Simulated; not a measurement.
# Ag2La2Sb4, a composed functional: a self-consistent calculation at fixed positions

Program: an electronic-structure code (development build), plane waves with its own PAW datasets. The cell is strained, with displaced atoms. It was generated, and needn't be a real material.

## Input

Lengths are in Å, energies in eV and positions fractional. Keys for the starting density, mixing and convergence are left out.

```yaml
crystal:
  lattice:
    - [4.381277, 0.003809, -0.101928]
    - [0.003809, 4.239403, -0.139319]
    - [-0.252237, -0.344766, 10.78242]
  atoms:
    - { symbol: Ag, position: [0.722242, 0.261634, 0.004157] }
    - { symbol: Ag, position: [0.265, 0.73816, 0.998024] }
    - { symbol: La, position: [0.218842, 0.253306, 0.754809] }
    - { symbol: La, position: [0.742266, 0.715104, 0.222917] }
    - { symbol: Sb, position: [0.269697, 0.249133, 0.313873] }
    - { symbol: Sb, position: [0.744044, 0.747372, 0.683331] }
    - { symbol: Sb, position: [0.778073, 0.268974, 0.527199] }
    - { symbol: Sb, position: [0.250458, 0.741942, 0.494037] }
kpoints:
  mp_grid: { grid: [4, 4, 2], shift: [0.5, 0.0, 0.0] }
magnetization:
  spin_polarized: false
scf:
  occupations: { method: fermi_dirac }
  lower_state_search: "off"
hamiltonian:
  pseudopotentials: { kind: paw }
  xc: { exchange: r2scan, correlation: pbesol }
basis:
  ecutwfc: 500
```

## Result

- Free energy: -53807.2899 eV per cell, -6725.9112 eV per atom (its zero depends on the PAW datasets)
- Energy extrapolated to zero smearing: -53807.2187 eV per cell
- Valence electrons: 120
- k-points at the start of the run: 16
- Spin: not polarised

Electrons near each atom are the smooth valence density's integral over a sphere (radii in Å: Ag 1.40, La 1.40, Sb 1.40). The spheres may overlap, only waves up to 11 Å⁻¹ are summed, and the values aren't ionic charges.

| Atom | Electrons |
|---|---|
| Ag 1 | 18.04 |
| Ag 2 | 18.02 |
| La 3 | 8.31 |
| La 4 | 8.24 |
| Sb 5 | 13.34 |
| Sb 6 | 13.50 |
| Sb 7 | 13.39 |
| Sb 8 | 13.28 |

Long-wave Fourier components of the smooth valence density, as its integral over the cell times exp(-iG·r), in electrons:

| h k l | d, Å | Re | Im |
|---|---|---|---|
| 0 0 1 | 10.757 | -0.97 | 1.67 |
| 0 0 2 | 5.378 | 25.2 | -6.09 |
| 1 0 0 | 4.378 | -3.05 | -0.21 |
| 0 1 0 | 4.233 | -5.79 | -0.15 |
| 1 0 -1 | 4.122 | 4.65 | -1.97 |
| 0 1 -1 | 4.029 | 6.24 | -0.29 |
| 1 0 1 | 3.990 | -15.2 | 3.49 |
| 0 1 1 | 3.855 | -7.57 | 1.15 |
| 0 0 3 | 3.586 | 25.8 | 3.14 |
| 1 0 -2 | 3.475 | -23.2 | 0.58 |
| 0 1 -2 | 3.436 | -13.6 | 0.36 |
| 1 0 2 | 3.320 | 19.0 | -1.42 |
| 0 1 2 | 3.226 | 8.10 | 1.98 |
| 1 -1 0 | 3.044 | -17.0 | -0.76 |

This state isn't known to be the ground state.
